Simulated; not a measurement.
# Cl4Zn2, PBE0: a self-consistent calculation at fixed positions

Program: an electronic-structure code (development build), plane waves with its own PAW datasets. The cell matches entry 1538449 of the Crystallography Open Database, at 0.997 times its volume per atom.

## Input

Lengths are in Å, energies in eV and positions fractional. Keys for the starting density, mixing and convergence are left out.

```yaml
crystal:
  lattice:
    - [-2.69610486, 2.69610486, 5.15945966]
    - [2.69610486, -2.69610486, 5.15945966]
    - [2.69610486, 2.69610486, -5.15945966]
  atoms:
    - { symbol: Cl, position: [0.375, 0.375, 0.5] }
    - { symbol: Cl, position: [0.625, 0.125, 0.0] }
    - { symbol: Cl, position: [0.875, 0.875, 0.5] }
    - { symbol: Cl, position: [0.125, 0.625, 0.0] }
    - { symbol: Zn, position: [0.0, 0.0, 0.0] }
    - { symbol: Zn, position: [0.75, 0.25, 0.5] }
kpoints:
  mp_grid: { grid: [1, 1, 2], shift: [0, 0, 0] }
magnetization:
  spin_polarized: false
scf:
  occupations: { method: fermi_dirac, width: 0.0221 }
hamiltonian:
  pseudopotentials: { kind: paw }
  xc: pbe0
basis:
  ecutwfc: 420
```

## Result

The hybrid ran on the mesh above. Its free energy and density were then corrected to a 4×4×5 mesh, by adding the change that a PBE run showed between the two meshes.

- Free energy: -10967.0189 eV per cell, -1827.8365 eV per atom (its zero depends on the PAW datasets)
- Valence electrons: 52
- k-points at the start of the run: 2
- Spin: not polarised

Electrons near each atom are the smooth valence density's integral over a sphere (radii in Å: Cl 1.28, Zn 1.40). The spheres may overlap, only waves up to 11 Å⁻¹ are summed, and the values aren't ionic charges.

| Atom | Electrons |
|---|---|
| Cl 1 | 6.26 |
| Cl 2 | 6.26 |
| Cl 3 | 6.26 |
| Cl 4 | 6.26 |
| Zn 5 | 11.34 |
| Zn 6 | 11.34 |

Long-wave Fourier components of the smooth valence density, as its integral over the cell times exp(-iG·r), in electrons:

| h k l | d, Å | Re | Im |
|---|---|---|---|
| 0 1 0 | 4.779 | 10.0 | -10.0 |
| 0 1 -1 | 4.779 | 10.0 | 10.0 |
| 1 0 0 | 4.779 | 10.0 | 10.0 |
| 1 0 -1 | 4.779 | 10.0 | -10.0 |
| 0 2 -1 | 3.066 | 17.0 | -14.5 |
| 1 1 0 | 3.066 | 17.0 | 14.5 |
| 1 1 -2 | 3.066 | 17.0 | 14.5 |
| 2 0 -1 | 3.066 | 17.0 | -14.5 |
| 1 2 -2 | 2.900 | 8.13 | -8.13 |
| 1 2 -1 | 2.900 | 8.13 | 8.13 |
| 2 1 -2 | 2.900 | 8.13 | 8.13 |
| 2 1 -1 | 2.900 | 8.13 | -8.13 |
| 1 -1 1 | 2.696 | 4.08 | 0.00 |
| 1 -1 -1 | 2.696 | 4.08 | 0.00 |

This state isn't known to be the ground state.
